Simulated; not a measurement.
# Te2Rb2, a composed functional: a self-consistent calculation at fixed positions

Program: an electronic-structure code (development build), plane waves with its own PAW datasets. The cell is a known structure type with other elements put in, then strained and with its atoms displaced. It was generated, and needn't be a real material.

## Input

Lengths are in Å, energies in eV and positions fractional. Keys for the starting density, mixing and convergence are left out.

```yaml
crystal:
  lattice:
    - [4.706122, -0.077283, 0.037867]
    - [-2.41999, 4.032313, -0.016409]
    - [0.112156, -2.657244, 8.239839]
  atoms:
    - { symbol: Te, position: [0.210116, 0.446166, 0.713947] }
    - { symbol: Te, position: [0.752133, 0.511671, 0.303082] }
    - { symbol: Rb, position: [0.449499, 0.965499, 0.516994] }
    - { symbol: Rb, position: [0.017934, 0.016729, 0.98923] }
kpoints:
  mp_grid: { grid: [3, 3, 1], shift: [0, 0, 0] }
magnetization:
  spin_polarized: false
scf:
  occupations: { method: fermi_dirac, width: 0.0945 }
hamiltonian:
  pseudopotentials: { kind: paw }
  xc:
    exchange: hjs_pbesol
    correlation: pbesol
    exx: { coeff: 0.176, omega: 0.173 }
basis:
  ecutwfc: 420
```

## Result

The hybrid ran on the mesh above. Its free energy and density were then corrected to a 5×5×3 mesh, by adding the change that a PBEsol run showed between the two meshes.

- Free energy: -20296.8080 eV per cell, -5074.2020 eV per atom (its zero depends on the PAW datasets)
- Valence electrons: 50
- k-points at the start of the run: 5
- Spin: not polarised

Electrons near each atom are the smooth valence density's integral over a sphere (radii in Å: Te 1.40, Rb 1.40). The spheres may overlap, only waves up to 11 Å⁻¹ are summed, and the values aren't ionic charges.

| Atom | Electrons |
|---|---|
| Te 1 | 14.10 |
| Te 2 | 14.03 |
| Rb 3 | 7.60 |
| Rb 4 | 7.47 |

Long-wave Fourier components of the smooth valence density, as its integral over the cell times exp(-iG·r), in electrons:

| h k l | d, Å | Re | Im |
|---|---|---|---|
| 0 0 1 | 8.241 | -8.21 | 1.83 |
| 0 0 2 | 4.120 | -8.67 | 1.68 |
| 1 -1 0 | 4.048 | 1.75 | -0.60 |
| 1 0 0 | 3.953 | 3.27 | -2.02 |
| 0 1 -1 | 3.940 | 1.88 | -2.35 |
| 1 -1 1 | 3.918 | -11.4 | 1.80 |
| 0 1 0 | 3.801 | -11.2 | -2.32 |
| 1 0 -1 | 3.785 | -11.7 | -2.56 |
| 1 -1 -1 | 3.403 | 29.0 | 1.39 |
| 1 0 1 | 3.378 | 28.4 | 2.01 |
| 0 1 -2 | 3.351 | 27.7 | 5.42 |
| 1 -1 2 | 3.183 | 9.10 | -0.06 |
| 0 1 1 | 3.109 | 9.00 | 0.05 |
| 1 0 -2 | 3.086 | 8.20 | -1.43 |

This state isn't known to be the ground state.
